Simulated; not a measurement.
# Ru4Sr2, HSE06: a self-consistent calculation at fixed positions

Program: an electronic-structure code (development build), plane waves with its own PAW datasets. The cell is a known structure type with other elements put in, then strained and with its atoms displaced. It was generated, and needn't be a real material.

## Input

Lengths are in Å, energies in eV and positions fractional. Keys for the starting density, mixing and convergence are left out.

```yaml
crystal:
  lattice:
    - [0.040547, 3.805951, 3.779214]
    - [3.79175, 0.030555, 3.789207]
    - [3.824276, 3.848469, -0.001971]
  atoms:
    - { symbol: Ru, position: [0.640856, 0.630078, 0.619206] }
    - { symbol: Ru, position: [0.133333, 0.651949, 0.603019] }
    - { symbol: Ru, position: [0.658478, 0.617168, 0.100284] }
    - { symbol: Ru, position: [0.576062, 0.117294, 0.634429] }
    - { symbol: Sr, position: [0.943605, 0.003837, 0.044911] }
    - { symbol: Sr, position: [0.222973, 0.264549, 0.23704] }
kpoints:
  mp_grid: { grid: [3, 3, 2], shift: [0, 0, 0] }
magnetization:
  spin_polarized: false
scf:
  occupations: { method: fermi_dirac }
hamiltonian:
  pseudopotentials: { kind: paw }
  xc: hse06
basis:
  ecutwfc: 420
```

## Result

The hybrid ran on the mesh above. Its free energy and density were then corrected to a 4×4×4 mesh, by adding the change that a PBE run showed between the two meshes.

- Free energy: -30611.2010 eV per cell, -5101.8668 eV per atom (its zero depends on the PAW datasets)
- Valence electrons: 84
- k-points at the start of the run: 10
- Spin: not polarised

Electrons near each atom are the smooth valence density's integral over a sphere (radii in Å: Ru 1.40, Sr 1.40). The spheres may overlap, only waves up to 11 Å⁻¹ are summed, and the values aren't ionic charges.

| Atom | Electrons |
|---|---|
| Ru 1 | 15.26 |
| Ru 2 | 15.22 |
| Ru 3 | 15.27 |
| Ru 4 | 15.24 |
| Sr 5 | 8.33 |
| Sr 6 | 8.29 |

Long-wave Fourier components of the smooth valence density, as its integral over the cell times exp(-iG·r), in electrons:

| h k l | d, Å | Re | Im |
|---|---|---|---|
| 0 0 1 | 4.411 | -10.4 | 9.50 |
| 1 1 1 | 4.408 | -9.04 | -13.0 |
| 0 1 0 | 4.362 | -9.68 | 12.5 |
| 1 0 0 | 4.346 | -10.0 | 12.3 |
| 1 0 1 | 3.811 | 1.96 | -0.73 |
| 0 1 1 | 3.787 | -2.82 | -1.96 |
| 1 1 0 | 3.785 | -5.17 | 0.70 |
| 1 1 2 | 2.713 | 7.57 | 1.76 |
| 0 1 -1 | 2.690 | 7.32 | -2.86 |
| 2 1 1 | 2.682 | 5.90 | 8.72 |
| 1 2 1 | 2.680 | 8.09 | -3.18 |
| 1 0 -1 | 2.674 | 7.01 | 9.32 |
| 1 -1 0 | 2.661 | 7.38 | -3.40 |
| 1 0 2 | 2.309 | 12.0 | 12.8 |

This state isn't known to be the ground state.
